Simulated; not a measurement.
# HgVO3, a composed functional: a self-consistent calculation at fixed positions

Program: an electronic-structure code (development build), plane waves with its own PAW datasets. The cell is a known structure type with other elements put in, at an estimated volume. It was generated, and needn't be a real material.

## Input

Lengths are in Å, energies in eV and positions fractional. Keys for the starting density, mixing and convergence are left out.

```yaml
crystal:
  lattice:
    - [3.83702002, 0.0, 0.0]
    - [0.0, 3.83702002, 0.0]
    - [0.0, 0.0, 4.01453023]
  atoms:
    - { symbol: Hg, position: [0.0, 0.0, 0.0], spin: 0.0 }
    - { symbol: V, position: [0.5, 0.5, 0.5325], spin: 2.0 }
    - { symbol: O, position: [0.5, 0.5, 0.096], spin: 0.0 }
    - { symbol: O, position: [0.5, 0.0, 0.596], spin: 0.0 }
    - { symbol: O, position: [0.0, 0.5, 0.596], spin: 0.0 }
kpoints:
  mp_grid: { grid: [5, 5, 5], shift: [0, 0, 0] }
magnetization:
  spin_polarized: true
scf:
  occupations: { method: fermi_dirac, width: 0.0117 }
hamiltonian:
  pseudopotentials: { kind: paw }
  xc: { preset: r2scan0, exx: 0.279 }
basis:
  ecutwfc: 500
```

## Result

- Free energy: -18443.8230 eV per cell, -3688.7646 eV per atom (its zero depends on the PAW datasets)
- Energy extrapolated to zero smearing: -18443.8230 eV per cell
- Valence electrons: 51
- k-points at the start of the run: 18
- Spin: collinear
- Total spin moment of the cell: about 1.0 μB

Electrons near each atom are the smooth valence density's integral over a sphere (radii in Å: Hg 1.40, V 1.40, O 0.95). The spheres may overlap, only waves up to 11 Å⁻¹ are summed, and the values aren't ionic charges. The spin moments are the program's own, from other spheres that don't overlap.

| Atom | Electrons | Spin moment, μB |
|---|---|---|
| Hg 1 | 18.20 | 0.02 |
| V 2 | 13.32 | 0.76 |
| O 3 | 5.73 | -0.07 |
| O 4 | 5.75 | 0.01 |
| O 5 | 5.75 | 0.01 |

Long-wave Fourier components of the smooth valence density, as the integral over the cell of the density times exp(-iG·r), in electrons:

| h k l | d, Å | Re | Im |
|---|---|---|---|
| 0 0 1 | 4.014 | 1.23 | 4.92 |
| 0 1 0 | 3.837 | 0.23 | 0.00 |
| 1 0 0 | 3.837 | 0.23 | 0.00 |
| 0 1 1 | 2.774 | 15.6 | 0.96 |
| 0 1 -1 | 2.774 | 15.6 | -0.96 |
| 1 0 1 | 2.774 | 15.6 | 0.96 |
| 1 0 -1 | 2.774 | 15.6 | -0.96 |
| 1 1 0 | 2.713 | 14.6 | 0.00 |
| 1 -1 0 | 2.713 | 14.6 | 0.00 |
| 1 1 1 | 2.248 | 11.8 | -4.75 |
| 1 1 -1 | 2.248 | 11.8 | 4.75 |
| 1 -1 1 | 2.248 | 11.8 | -4.75 |
| 1 -1 -1 | 2.248 | 11.8 | 4.75 |
| 0 0 2 | 2.007 | 16.5 | -10.9 |

This state isn't known to be the ground state. A hybrid can settle in a wrong state on a partly filled d or f shell, so these values are doubtful.
